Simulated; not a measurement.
# N2SbTh2, r2SCAN: a self-consistent calculation at fixed positions

Program: an electronic-structure code (development build), plane waves with its own PAW datasets. The cell is strained, with displaced atoms. It was generated, and needn't be a real material.

## Input

Lengths are in Å, energies in eV and positions fractional. Keys for the starting density, mixing and convergence are left out.

```yaml
crystal:
  lattice:
    - [0.107407, 4.270679, -0.00847]
    - [4.191327, 0.107407, -0.096758]
    - [2.311507, 2.203237, -6.920734]
  atoms:
    - { symbol: "N", position: [0.269872, 0.730653, 0.503509] }
    - { symbol: "N", position: [0.698889, 0.24242, 0.515316] }
    - { symbol: Sb, position: [0.00114, 0.041664, 0.996032] }
    - { symbol: Th, position: [0.375248, 0.316526, 0.30862] }
    - { symbol: Th, position: [0.637932, 0.673091, 0.722658] }
kpoints:
  mp_grid: { grid: [5, 5, 3], shift: [0.0, 0.5, 0.5] }
magnetization:
  spin_polarized: false
scf:
  occupations: { method: fermi_dirac }
  lower_state_search: "off"
hamiltonian:
  pseudopotentials: { kind: paw }
  xc: r2scan
basis:
  ecutwfc: 500
```

## Result

- Free energy: -33764.0122 eV per cell, -6752.8024 eV per atom (its zero depends on the PAW datasets)
- Energy extrapolated to zero smearing: -33763.9481 eV per cell
- Valence electrons: 49
- k-points at the start of the run: 38
- Spin: not polarised

Electrons near each atom are the smooth valence density's integral over a sphere (radii in Å: N 1.02, Sb 1.40, Th 1.40). The spheres may overlap, only waves up to 11 Å⁻¹ are summed, and the values aren't ionic charges.

| Atom | Electrons |
|---|---|
| N 1 | 4.73 |
| N 2 | 4.78 |
| Sb 3 | 13.15 |
| Th 4 | 8.48 |
| Th 5 | 8.43 |

Long-wave Fourier components of the smooth valence density, as its integral over the cell times exp(-iG·r), in electrons:

| h k l | d, Å | Re | Im |
|---|---|---|---|
| 0 0 1 | 6.862 | -1.18 | 1.39 |
| 1 0 1 | 4.077 | 6.32 | 1.17 |
| 1 0 0 | 4.072 | 0.94 | 0.09 |
| 0 1 1 | 4.055 | 2.26 | -2.00 |
| 0 1 0 | 3.951 | 5.18 | -3.04 |
| 0 0 2 | 3.431 | 9.46 | 1.23 |
| 0 1 2 | 3.162 | 15.3 | -3.11 |
| 1 0 2 | 3.124 | 15.8 | -1.45 |
| 1 0 -1 | 3.117 | 18.3 | 0.41 |
| 1 1 1 | 3.066 | 9.66 | -3.93 |
| 0 1 -1 | 3.018 | 16.0 | -1.56 |
| 1 -1 0 | 2.914 | 8.51 | 1.56 |
| 1 1 2 | 2.837 | 13.7 | -1.15 |
| 1 1 0 | 2.763 | 11.8 | -0.98 |

This state isn't known to be the ground state.
